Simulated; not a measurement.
# P2Pd4Gd4, r2SCAN: a self-consistent calculation at fixed positions

Program: an electronic-structure code (development build), plane waves with its own PAW datasets. The cell is a known structure type with other elements put in, at an estimated volume. It was generated, and needn't be a real material.

## Input

Lengths are in Å, energies in eV and positions fractional. Keys for the starting density, mixing and convergence are left out.

```yaml
crystal:
  lattice:
    - [7.36861, 0.0, 0.0]
    - [0.0, 7.36861, 0.0]
    - [0.0, 0.0, 3.522644]
  atoms:
    - { symbol: P, position: [0.0, 0.0, 0.0] }
    - { symbol: P, position: [0.5, 0.5, 0.0] }
    - { symbol: Pd, position: [0.3762, 0.8762, 0.0] }
    - { symbol: Pd, position: [0.1238, 0.3762, 0.0] }
    - { symbol: Pd, position: [0.6238, 0.1238, 0.0] }
    - { symbol: Pd, position: [0.8762, 0.6238, 0.0] }
    - { symbol: Gd, position: [0.1746, 0.6746, 0.5] }
    - { symbol: Gd, position: [0.3254, 0.1746, 0.5] }
    - { symbol: Gd, position: [0.8254, 0.3254, 0.5] }
    - { symbol: Gd, position: [0.6746, 0.8254, 0.5] }
kpoints:
  mp_grid: { grid: [3, 3, 5], shift: [0.5, 0.5, 0.5] }
magnetization:
  spin_polarized: false
scf:
  occupations: { method: fermi_dirac }
  lower_state_search: standard
hamiltonian:
  pseudopotentials: { kind: paw }
  xc: r2scan
basis:
  ecutwfc: 500
```

## Result

- Free energy: -66821.6029 eV per cell, -6682.1603 eV per atom (its zero depends on the PAW datasets)
- Energy extrapolated to zero smearing: -66821.3217 eV per cell
- Valence electrons: 154
- k-points at the start of the run: 23 (the crystal's symmetry wasn't imposed)
- Spin: not polarised

Electrons near each atom are the smooth valence density's integral over a sphere (radii in Å: P 1.39, Pd 1.40, Gd 1.40). The spheres may overlap, only waves up to 11 Å⁻¹ are summed, and the values aren't ionic charges.

| Atom | Electrons |
|---|---|
| P 1 | 4.31 |
| P 2 | 4.31 |
| Pd 3 | 17.59 |
| Pd 4 | 17.59 |
| Pd 5 | 17.59 |
| Pd 6 | 17.59 |
| Gd 7 | 16.03 |
| Gd 8 | 16.03 |
| Gd 9 | 16.03 |
| Gd 10 | 16.03 |

Long-wave Fourier components of the smooth valence density, as its integral over the cell times exp(-iG·r), in electrons:

| h k l | d, Å | Re | Im |
|---|---|---|---|
| 1 1 0 | 5.210 | -36.4 | 0.00 |
| 1 -1 0 | 5.210 | -36.4 | 0.00 |
| 0 2 0 | 3.684 | -22.5 | 0.00 |
| 2 0 0 | 3.684 | -22.5 | 0.00 |
| 0 0 1 | 3.523 | 9.51 | 0.00 |
| 1 2 0 | 3.295 | 2.31 | 0.00 |
| 1 -2 0 | 3.295 | -2.31 | 0.00 |
| 2 1 0 | 3.295 | -2.31 | 0.00 |
| 2 -1 0 | 3.295 | 2.31 | 0.00 |
| 1 1 1 | 2.918 | -11.4 | 0.00 |
| 1 1 -1 | 2.918 | -11.4 | 0.00 |
| 1 -1 1 | 2.918 | -11.4 | 0.00 |
| 1 -1 -1 | 2.918 | -11.4 | 0.00 |
| 2 2 0 | 2.605 | 15.1 | 0.00 |

This state isn't known to be the ground state.
